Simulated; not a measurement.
# Ti4C4, PBE: a self-consistent calculation at fixed positions

Program: an electronic-structure code (development build), plane waves with its own PAW datasets. The cell is strained, with displaced atoms. It was generated, and needn't be a real material.

## Input

Lengths are in Å, energies in eV and positions fractional. Keys for the starting density, mixing and convergence are left out.

```yaml
crystal:
  lattice:
    - [-2.236568, 2.254342, 4.4956]
    - [2.224051, -2.357569, 4.540955]
    - [2.188875, 2.264522, -0.028936]
  atoms:
    - { symbol: Ti, position: [0.009994, 0.01233, 0.00519] }
    - { symbol: Ti, position: [0.984011, 0.49999, 0.528157] }
    - { symbol: Ti, position: [0.533643, 0.99685, 0.520258] }
    - { symbol: Ti, position: [0.523304, 0.49635, 0.013235] }
    - { symbol: C, position: [0.222765, 0.240796, 0.001285] }
    - { symbol: C, position: [0.257014, 0.775755, 0.484049] }
    - { symbol: C, position: [0.74731, 0.238977, 0.54042] }
    - { symbol: C, position: [0.734487, 0.757674, 0.030471] }
kpoints:
  mp_grid: { grid: [4, 4, 6], shift: [0.5, 0.0, 0.0] }
magnetization:
  spin_polarized: false
scf:
  occupations: { method: fermi_dirac }
  lower_state_search: "off"
hamiltonian:
  pseudopotentials: { kind: paw }
  xc: pbe
basis:
  ecutwfc: 420
```

## Result

- Free energy: -11007.2392 eV per cell, -1375.9049 eV per atom (its zero depends on the PAW datasets)
- Energy extrapolated to zero smearing: -11007.2134 eV per cell
- Valence electrons: 64
- k-points at the start of the run: 48
- Spin: not polarised

Electrons near each atom are the smooth valence density's integral over a sphere (radii in Å: Ti 1.40, C 1.06). The spheres may overlap, only waves up to 11 Å⁻¹ are summed, and the values aren't ionic charges.

| Atom | Electrons |
|---|---|
| Ti 1 | 11.36 |
| Ti 2 | 11.07 |
| Ti 3 | 11.32 |
| Ti 4 | 11.11 |
| C 5 | 3.73 |
| C 6 | 3.66 |
| C 7 | 3.87 |
| C 8 | 3.84 |

Long-wave Fourier components of the smooth valence density, as its integral over the cell times exp(-iG·r), in electrons:

| h k l | d, Å | Re | Im |
|---|---|---|---|
| 0 1 0 | 5.263 | 1.15 | -0.83 |
| 1 0 0 | 5.196 | 0.30 | 3.92 |
| 1 1 0 | 4.517 | 0.07 | -2.93 |
| 1 -1 0 | 3.206 | 0.13 | 0.33 |
| 0 0 1 | 3.147 | 0.22 | 1.31 |
| 0 1 -1 | 2.747 | -1.46 | -0.81 |
| 1 2 0 | 2.740 | 0.45 | 0.78 |
| 1 0 1 | 2.712 | -0.26 | -0.79 |
| 2 1 0 | 2.712 | -1.56 | -3.64 |
| 1 0 -1 | 2.672 | 0.95 | -2.18 |
| 0 1 1 | 2.657 | 0.80 | -0.81 |
| 0 2 0 | 2.632 | 17.8 | -0.12 |
| 1 1 -1 | 2.604 | 17.6 | -0.68 |
| 2 0 0 | 2.598 | 16.7 | -5.04 |

This state isn't known to be the ground state.
